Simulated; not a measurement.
# S4Pt2Rb4, r2SCAN: a self-consistent calculation at fixed positions

Program: an electronic-structure code (development build), plane waves with its own PAW datasets. The cell is a slab in vacuum. It was generated, and needn't be a real material.

## Input

Lengths are in Å, energies in eV and positions fractional. Keys for the starting density, mixing and convergence are left out.

```yaml
crystal:
  lattice:
    - [6.594742, 0.0, 0.0]
    - [1.066825, -3.57993, 0.0]
    - [0.0, 0.0, 26.9272912]
  atoms:
    - { symbol: S, position: [0.029051, 0.70312, 0.43590748] }
    - { symbol: S, position: [0.292553, 0.153383, 0.65958292] }
    - { symbol: S, position: [0.309503, 0.586595, 0.34489824] }
    - { symbol: S, position: [0.571258, 0.003562, 0.56568069] }
    - { symbol: Pt, position: [0.132653, 0.172703, 0.3902145] }
    - { symbol: Pt, position: [0.427229, 0.539875, 0.60637251] }
    - { symbol: Rb, position: [0.750112, 0.892146, 0.31566488] }
    - { symbol: Rb, position: [0.044216, 0.242299, 0.54497657] }
    - { symbol: Rb, position: [0.511121, 0.480275, 0.45814502] }
    - { symbol: Rb, position: [0.868915, 0.862555, 0.68433513] }
kpoints:
  mp_grid: { grid: [3, 5, 1], shift: [0.0, 0.5, 0.0] }
magnetization:
  spin_polarized: false
scf:
  occupations: { method: fermi_dirac, width: 0.064 }
  lower_state_search: "off"
hamiltonian:
  pseudopotentials: { kind: paw }
  xc: r2scan
efield:
  axis: 3
  dipole_correction: true
basis:
  ecutwfc: 500
```

## Result

- Free energy: -41817.9084 eV per cell, -4181.7908 eV per atom (its zero depends on the PAW datasets)
- Energy extrapolated to zero smearing: -41817.9084 eV per cell
- Valence electrons: 96
- k-points at the start of the run: 8
- Spin: not polarised

Electrons near each atom are the smooth valence density's integral over a sphere (radii in Å: S 1.32, Pt 1.40, Rb 1.40). The spheres may overlap, only waves up to 11 Å⁻¹ are summed, and the values aren't ionic charges.

| Atom | Electrons |
|---|---|
| S 1 | 5.49 |
| S 2 | 5.30 |
| S 3 | 5.29 |
| S 4 | 5.47 |
| Pt 5 | 17.09 |
| Pt 6 | 17.09 |
| Rb 7 | 7.45 |
| Rb 8 | 7.47 |
| Rb 9 | 7.48 |
| Rb 10 | 7.45 |

Long-wave Fourier components of the smooth valence density, as its integral over the cell times exp(-iG·r), in electrons:

| h k l | d, Å | Re | Im |
|---|---|---|---|
| 0 0 1 | 26.927 | -69.6 | 0.01 |
| 0 0 2 | 13.464 | 13.9 | -0.07 |
| 0 0 3 | 8.976 | 26.8 | 0.39 |
| 0 0 4 | 6.732 | -31.7 | -1.11 |
| 1 0 0 | 6.320 | -1.86 | -16.6 |
| 1 0 1 | 6.153 | 0.89 | 4.28 |
| 1 0 -1 | 6.153 | 4.40 | 25.9 |
| 1 0 2 | 5.721 | 1.00 | 11.3 |
| 1 0 -2 | 5.721 | -7.26 | -27.8 |
| 0 0 5 | 5.386 | 16.7 | 1.76 |
| 1 0 3 | 5.168 | -4.93 | -26.7 |
| 1 0 -3 | 5.168 | 6.28 | 15.5 |
| 1 0 4 | 4.608 | 7.47 | 30.6 |
| 1 0 -4 | 4.608 | -0.27 | 8.20 |

This state isn't known to be the ground state.
